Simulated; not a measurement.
# Al4O12La4, LDA +U: a self-consistent calculation at fixed positions

Program: an electronic-structure code (development build), plane waves with its own PAW datasets. The cell is a crystal's, with a point defect. It was generated, and needn't be a real material.

## Input

Lengths are in Å, energies in eV and positions fractional. Keys for the starting density, mixing and convergence are left out.

```yaml
crystal:
  lattice:
    - [3.81147166, 3.81147166, 0.0]
    - [-3.81147166, 3.81147166, 0.0]
    - [0.0, 0.0, 7.62294332]
  atoms:
    - { symbol: Al, position: [0.0, 0.0, 0.0] }
    - { symbol: Al, position: [0.0, 0.0, 0.5] }
    - { symbol: Al, position: [0.5, 0.5, 0.00995854] }
    - { symbol: Al, position: [0.5, 0.5, 0.49004146] }
    - { symbol: O, position: [0.25, 0.75, 0.0] }
    - { symbol: O, position: [0.25, 0.75, 0.5] }
    - { symbol: O, position: [0.75, 0.25, 0.0] }
    - { symbol: O, position: [0.75, 0.25, 0.5] }
    - { symbol: O, position: [0.25, 0.25, 0.0] }
    - { symbol: O, position: [0.25, 0.25, 0.5] }
    - { symbol: O, position: [0.75, 0.75, 0.0] }
    - { symbol: O, position: [0.75, 0.75, 0.5] }
    - { symbol: O, position: [0.0, 0.0, 0.25] }
    - { symbol: O, position: [0.0, 0.0, 0.75] }
    - { symbol: O, position: [0.5, 0.5, 0.25] }
    - { symbol: O, position: [0.5, 0.5, 0.75], spin: 1.0 }
    - { symbol: La, position: [0.5, 0.0, 0.25] }
    - { symbol: La, position: [0.5, 0.0, 0.75] }
    - { symbol: La, position: [0.0, 0.5, 0.25] }
    - { symbol: La, position: [0.0, 0.5, 0.75] }
kpoints:
  mp_grid: { grid: [4, 4, 3], shift: [0.0, 0.0, 0.5] }
magnetization:
  spin_polarized: true
scf:
  occupations: { method: fermi_dirac, width: 0.0421 }
hamiltonian:
  pseudopotentials: { kind: paw }
  xc: lda
  hubbard:
    projectors: all-electron-ortho-atomic
    sites: [{ species: O, l: p, u_eff: 8.13 }]
basis:
  ecutwfc: 420
total_charge: 1
```

## Result

- Free energy: -33030.6798 eV per cell, -1651.5340 eV per atom (its zero depends on the PAW datasets)
- Energy extrapolated to zero smearing: -33030.6798 eV per cell
- Valence electrons: 127
- k-points at the start of the run: 26 (the crystal's symmetry wasn't imposed)
- Spin: collinear
- Total spin moment of the cell: about 1.0 μB

Electrons near each atom are the smooth valence density's integral over a sphere (radii in Å: Al 1.40, O 0.95, La 1.40). The spheres may overlap, only waves up to 11 Å⁻¹ are summed, and the values aren't ionic charges. The spin moments are the program's own, from other spheres that don't overlap.

| Atom | Electrons | Spin moment, μB |
|---|---|---|
| Al 1 | 3.84 | 0.00 |
| Al 2 | 3.84 | 0.00 |
| Al 3 | 3.89 | 0.00 |
| Al 4 | 3.89 | 0.00 |
| O 5 | 5.85 | 0.00 |
| O 6 | 5.85 | 0.00 |
| O 7 | 5.85 | 0.00 |
| O 8 | 5.85 | 0.00 |
| O 9 | 5.85 | 0.04 |
| O 10 | 5.85 | 0.04 |
| O 11 | 5.85 | 0.04 |
| O 12 | 5.85 | 0.04 |
| O 13 | 5.85 | 0.02 |
| O 14 | 5.85 | 0.00 |
| O 15 | 5.90 | 0.00 |
| O 16 | 5.58 | 0.73 |
| La 17 | 7.98 | 0.00 |
| La 18 | 7.98 | 0.00 |
| La 19 | 7.98 | 0.00 |
| La 20 | 7.98 | 0.00 |

Long-wave Fourier components of the smooth valence density, as its integral over the cell times exp(-iG·r), in electrons:

| h k l | d, Å | Re | Im |
|---|---|---|---|
| 0 0 1 | 7.623 | 0.00 | -0.49 |
| 0 1 0 | 5.390 | 0.28 | 0.00 |
| 1 0 0 | 5.390 | 0.28 | 0.00 |
| 0 1 1 | 4.401 | 0.00 | 0.46 |
| 0 1 -1 | 4.401 | 0.00 | -0.46 |
| 1 0 1 | 4.401 | 0.00 | 0.46 |
| 1 0 -1 | 4.401 | 0.00 | -0.46 |
| 0 0 2 | 3.812 | 2.70 | 0.00 |
| 1 1 0 | 3.812 | 2.25 | 0.00 |
| 1 -1 0 | 3.812 | 2.01 | 0.00 |
| 1 1 1 | 3.409 | 0.00 | -0.29 |
| 1 1 -1 | 3.409 | 0.00 | 0.29 |
| 1 -1 1 | 3.409 | 0.00 | -0.40 |
| 1 -1 -1 | 3.409 | 0.00 | 0.40 |

This state isn't known to be the ground state.
